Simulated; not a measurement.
# Al4O8H4, PBE: a self-consistent calculation at fixed positions

Program: an electronic-structure code (development build), plane waves with its own PAW datasets. The cell is disordered. It was generated, and needn't be a real material.

## Input

Lengths are in Å, energies in eV and positions fractional. Keys for the starting density, mixing and convergence are left out.

```yaml
crystal:
  lattice:
    - [4.348124, 0.923859, 0.445266]
    - [-0.74733, 5.455453, 0.76402]
    - [0.143607, -0.35313, 5.178799]
  atoms:
    - { symbol: Al, position: [0.728759, 0.382765, 0.509705] }
    - { symbol: Al, position: [0.189294, 0.615596, 0.589145] }
    - { symbol: Al, position: [0.866617, 0.987167, 0.792287] }
    - { symbol: Al, position: [0.343119, 0.373902, 0.16759] }
    - { symbol: O, position: [0.984205, 0.111291, 0.198804] }
    - { symbol: O, position: [0.374513, 0.056047, 0.927448] }
    - { symbol: O, position: [0.27916, 0.866119, 0.241155] }
    - { symbol: O, position: [0.239354, 0.217335, 0.637582] }
    - { symbol: O, position: [0.390748, 0.727002, 0.932372] }
    - { symbol: O, position: [0.454836, 0.92813, 0.608852] }
    - { symbol: O, position: [0.732361, 0.521015, 0.906165] }
    - { symbol: O, position: [0.905559, 0.760801, 0.159342] }
    - { symbol: H, position: [0.540491, 0.046594, 0.330884] }
    - { symbol: H, position: [0.057679, 0.570099, 0.964079] }
    - { symbol: H, position: [0.083944, 0.240032, 0.925768] }
    - { symbol: H, position: [0.686866, 0.705546, 0.659393] }
kpoints:
  mp_grid: { grid: [4, 3, 4], shift: [0.0, 0.0, 0.0] }
magnetization:
  spin_polarized: false
scf:
  occupations: { method: fermi_dirac }
  lower_state_search: "off"
hamiltonian:
  pseudopotentials: { kind: paw }
  xc: pbe
basis:
  ecutwfc: 420
```

## Result

- Free energy: -6721.3977 eV per cell, -420.0874 eV per atom (its zero depends on the PAW datasets)
- Energy extrapolated to zero smearing: -6721.2734 eV per cell
- Valence electrons: 64
- k-points at the start of the run: 26
- Spin: not polarised

Electrons near each atom are the smooth valence density's integral over a sphere (radii in Å: Al 1.40, O 0.95, H 0.66). The spheres may overlap, only waves up to 11 Å⁻¹ are summed, and the values aren't ionic charges.

| Atom | Electrons |
|---|---|
| Al 1 | 2.11 |
| Al 2 | 2.33 |
| Al 3 | 2.10 |
| Al 4 | 2.16 |
| O 5 | 5.48 |
| O 6 | 5.56 |
| O 7 | 5.40 |
| O 8 | 5.56 |
| O 9 | 5.51 |
| O 10 | 5.55 |
| O 11 | 5.52 |
| O 12 | 5.43 |
| H 13 | 0.50 |
| H 14 | 0.57 |
| H 15 | 0.55 |
| H 16 | 0.57 |

Long-wave Fourier components of the smooth valence density, as its integral over the cell times exp(-iG·r), in electrons:

| h k l | d, Å | Re | Im |
|---|---|---|---|
| 0 1 0 | 5.529 | 10.8 | 6.27 |
| 0 0 1 | 5.151 | 10.2 | 1.56 |
| 1 0 0 | 4.425 | -3.47 | -9.71 |
| 0 1 1 | 3.882 | 1.37 | 1.63 |
| 0 1 -1 | 3.665 | -6.65 | 10.1 |
| 1 1 0 | 3.596 | -5.28 | -15.2 |
| 1 0 1 | 3.550 | 3.17 | -8.62 |
| 1 -1 0 | 3.329 | -1.04 | -6.46 |
| 1 0 -1 | 3.192 | -0.37 | 13.1 |
| 1 1 1 | 3.138 | 9.29 | -13.5 |
| 1 -1 1 | 2.857 | 0.15 | -5.45 |
| 1 1 -1 | 2.790 | -0.98 | 5.75 |
| 0 2 0 | 2.765 | -1.88 | -3.50 |
| 1 -1 -1 | 2.739 | -0.02 | -2.81 |

This state isn't known to be the ground state.
